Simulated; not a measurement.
# Cl5IRu2, a composed functional: a self-consistent calculation at fixed positions

Program: an electronic-structure code (development build), plane waves with its own PAW datasets. The cell is a crystal's, with a point defect. It was generated, and needn't be a real material.

## Input

Lengths are in Å, energies in eV and positions fractional. Keys for the starting density, mixing and convergence are left out.

```yaml
crystal:
  lattice:
    - [6.496124, -0.0605, -0.058092]
    - [-3.300456, 5.655115, 0.049178]
    - [-0.053616, 0.021454, 5.977139]
  atoms:
    - { symbol: Cl, position: [0.321054, 0.02638, 0.272887] }
    - { symbol: Cl, position: [0.314289, 0.305691, 0.760877] }
    - { symbol: I, position: [0.98608, 0.319592, 0.257672] }
    - { symbol: Cl, position: [0.686742, 0.042436, 0.764069] }
    - { symbol: Cl, position: [0.685667, 0.68458, 0.24924] }
    - { symbol: Cl, position: [0.974568, 0.669353, 0.765064] }
    - { symbol: Ru, position: [0.005206, 0.011176, 0.028877] }
    - { symbol: Ru, position: [0.99486, 0.038342, 0.514348] }
kpoints:
  mp_grid: { grid: [3, 3, 3], shift: [0.5, 0.0, 0.0] }
magnetization:
  spin_polarized: false
scf:
  occupations: { method: gaussian, width: 0.0338 }
  lower_state_search: "off"
hamiltonian:
  pseudopotentials: { kind: paw }
  xc: { exchange: r2scan, correlation: pbe }
basis:
  ecutwfc: 500
```

## Result

- Free energy: -24729.2902 eV per cell, -3091.1613 eV per atom (its zero depends on the PAW datasets)
- Energy extrapolated to zero smearing: -24729.2853 eV per cell
- Valence electrons: 84
- k-points at the start of the run: 14
- Spin: not polarised

Electrons near each atom are the smooth valence density's integral over a sphere (radii in Å: Cl 1.28, I 1.40, Ru 1.40). The spheres may overlap, only waves up to 11 Å⁻¹ are summed, and the values aren't ionic charges.

| Atom | Electrons |
|---|---|
| Cl 1 | 6.17 |
| Cl 2 | 6.19 |
| I 3 | 15.19 |
| Cl 4 | 6.15 |
| Cl 5 | 6.17 |
| Cl 6 | 6.14 |
| Ru 7 | 14.84 |
| Ru 8 | 14.89 |

Long-wave Fourier components of the smooth valence density, as its integral over the cell times exp(-iG·r), in electrons:

| h k l | d, Å | Re | Im |
|---|---|---|---|
| 0 0 1 | 5.976 | -0.20 | -9.80 |
| 1 -1 0 | 5.670 | 23.8 | 9.76 |
| 0 1 0 | 5.624 | 24.7 | -14.6 |
| 1 0 0 | 5.580 | 37.5 | 2.27 |
| 1 -1 -1 | 4.153 | -6.30 | -4.42 |
| 0 1 1 | 4.110 | -6.23 | 4.61 |
| 1 0 -1 | 4.103 | -0.64 | 8.53 |
| 0 1 -1 | 4.082 | 5.82 | 0.73 |
| 1 -1 1 | 4.075 | 7.66 | -1.03 |
| 1 0 1 | 4.054 | 0.02 | -8.50 |
| 1 -2 0 | 3.273 | 4.05 | -0.87 |
| 2 -1 0 | 3.247 | 5.21 | 7.48 |
| 1 1 0 | 3.221 | 5.97 | -9.83 |
| 0 0 2 | 2.988 | -8.85 | -1.46 |

This state isn't known to be the ground state.
